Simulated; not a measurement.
# Se4HgIn2, PBE: a self-consistent calculation at fixed positions

Program: an electronic-structure code (development build), plane waves with its own PAW datasets. The cell is strained, with displaced atoms. It was generated, and needn't be a real material.

## Input

Lengths are in Å, energies in eV and positions fractional. Keys for the starting density, mixing and convergence are left out.

```yaml
crystal:
  lattice:
    - [0.072093, 5.783615, -0.03215]
    - [5.797007, 0.072093, -0.045024]
    - [2.980636, 2.960763, -5.900084]
  atoms:
    - { symbol: Se, position: [0.362209, 0.396179, 0.734504] }
    - { symbol: Se, position: [0.602398, 0.085662, 0.270323] }
    - { symbol: Se, position: [0.902171, 0.873688, 0.728849] }
    - { symbol: Se, position: [0.13818, 0.633069, 0.265995] }
    - { symbol: Hg, position: [0.997361, 0.002713, 0.997471] }
    - { symbol: In, position: [0.757861, 0.247525, 0.504847] }
    - { symbol: In, position: [0.501571, 0.500317, 0.997048] }
kpoints:
  mp_grid: { grid: [4, 4, 3], shift: [0.0, 0.0, 0.0] }
magnetization:
  spin_polarized: false
scf:
  occupations: { method: fermi_dirac }
  lower_state_search: "off"
hamiltonian:
  pseudopotentials: { kind: paw }
  xc: pbe
basis:
  ecutwfc: 420
```

## Result

- Free energy: -46888.2373 eV per cell, -6698.3196 eV per atom (its zero depends on the PAW datasets)
- Energy extrapolated to zero smearing: -46888.2359 eV per cell
- Valence electrons: 110
- k-points at the start of the run: 26
- Spin: not polarised

Electrons near each atom are the smooth valence density's integral over a sphere (radii in Å: Se 1.40, Hg 1.40, In 1.40). The spheres may overlap, only waves up to 11 Å⁻¹ are summed, and the values aren't ionic charges.

| Atom | Electrons |
|---|---|
| Se 1 | 15.07 |
| Se 2 | 15.05 |
| Se 3 | 15.11 |
| Se 4 | 15.08 |
| Hg 5 | 18.74 |
| In 6 | 11.56 |
| In 7 | 11.51 |

Long-wave Fourier components of the smooth valence density, as the integral over the cell of the density times exp(-iG·r), in electrons:

| h k l | d, Å | Re | Im |
|---|---|---|---|
| 0 0 1 | 5.861 | 10.8 | 0.79 |
| 0 1 1 | 5.227 | 7.49 | 5.70 |
| 1 0 1 | 5.208 | 5.71 | -5.56 |
| 0 1 0 | 5.163 | 7.83 | -5.99 |
| 1 0 0 | 5.163 | 7.06 | 5.91 |
| 1 1 1 | 4.145 | 14.5 | 1.05 |
| 1 -1 0 | 4.043 | 14.7 | 3.22 |
| 1 1 2 | 3.414 | 31.0 | -46.4 |
| 1 1 0 | 3.354 | 29.7 | 45.2 |
| 1 -1 -1 | 3.333 | 28.7 | -46.1 |
| 1 -1 1 | 3.323 | 31.0 | 45.4 |
| 0 1 2 | 3.263 | 4.72 | -11.1 |
| 1 0 2 | 3.254 | 6.09 | 10.5 |
| 1 0 -1 | 3.221 | 4.77 | -11.2 |

This state isn't known to be the ground state.
